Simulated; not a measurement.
# CaAg2S4, PBE: a self-consistent calculation at fixed positions

Program: an electronic-structure code (development build), plane waves with its own PAW datasets. The cell is a known structure type with other elements put in, at an estimated volume. It was generated, and needn't be a real material.

## Input

Lengths are in Å, energies in eV and positions fractional. Keys for the starting density, mixing and convergence are left out.

```yaml
crystal:
  lattice:
    - [0.0, 5.786776, 0.0]
    - [5.786776, 0.0, 0.0]
    - [2.893388, 2.893388, -5.351058]
  atoms:
    - { symbol: Ca, position: [0.0, 0.0, 0.0] }
    - { symbol: Ag, position: [0.0, 0.5, 0.0] }
    - { symbol: Ag, position: [0.5, 0.0, 0.0] }
    - { symbol: S, position: [0.357, 0.357, 0.7622] }
    - { symbol: S, position: [0.643, 0.1192, 0.2378] }
    - { symbol: S, position: [0.8808, 0.8808, 0.7622] }
    - { symbol: S, position: [0.1192, 0.643, 0.2378] }
kpoints:
  mp_grid: { grid: [4, 4, 4], shift: [0.0, 0.0, 0.5] }
magnetization:
  spin_polarized: false
scf:
  occupations: { method: gaussian, width: 0.2 }
  lower_state_search: "off"
hamiltonian:
  pseudopotentials: { kind: paw }
  xc: pbe
basis:
  ecutwfc: 420
```

## Result

- Free energy: -20603.6508 eV per cell, -2943.3787 eV per atom (its zero depends on the PAW datasets)
- Energy extrapolated to zero smearing: -20603.5715 eV per cell
- Valence electrons: 72
- k-points at the start of the run: 11
- Spin: not polarised

Electrons near each atom are the smooth valence density's integral over a sphere (radii in Å: Ca 1.40, Ag 1.40, S 1.32). The spheres may overlap, only waves up to 11 Å⁻¹ are summed, and the values aren't ionic charges.

| Atom | Electrons |
|---|---|
| Ca 1 | 9.40 |
| Ag 2 | 18.23 |
| Ag 3 | 18.23 |
| S 4 | 5.31 |
| S 5 | 5.31 |
| S 6 | 5.31 |
| S 7 | 5.31 |

Long-wave Fourier components of the smooth valence density, as its integral over the cell times exp(-iG·r), in electrons:

| h k l | d, Å | Re | Im |
|---|---|---|---|
| 0 0 1 | 5.351 | 42.2 | 0.00 |
| 0 1 0 | 5.090 | 8.85 | 0.00 |
| 0 1 1 | 5.090 | 8.85 | 0.00 |
| 1 0 0 | 5.090 | 8.85 | 0.00 |
| 1 0 1 | 5.090 | 8.85 | 0.00 |
| 1 1 1 | 4.092 | -22.5 | 0.00 |
| 1 -1 0 | 4.092 | -22.5 | 0.00 |
| 1 1 0 | 3.250 | -20.4 | 11.8 |
| 1 1 2 | 3.250 | -20.4 | -11.8 |
| 1 -1 1 | 3.250 | -20.4 | 11.8 |
| 1 -1 -1 | 3.250 | -20.4 | -11.8 |
| 0 1 2 | 3.037 | 5.42 | 0.00 |
| 0 1 -1 | 3.037 | 5.42 | 0.00 |
| 1 0 2 | 3.037 | 5.42 | 0.00 |

This state isn't known to be the ground state.
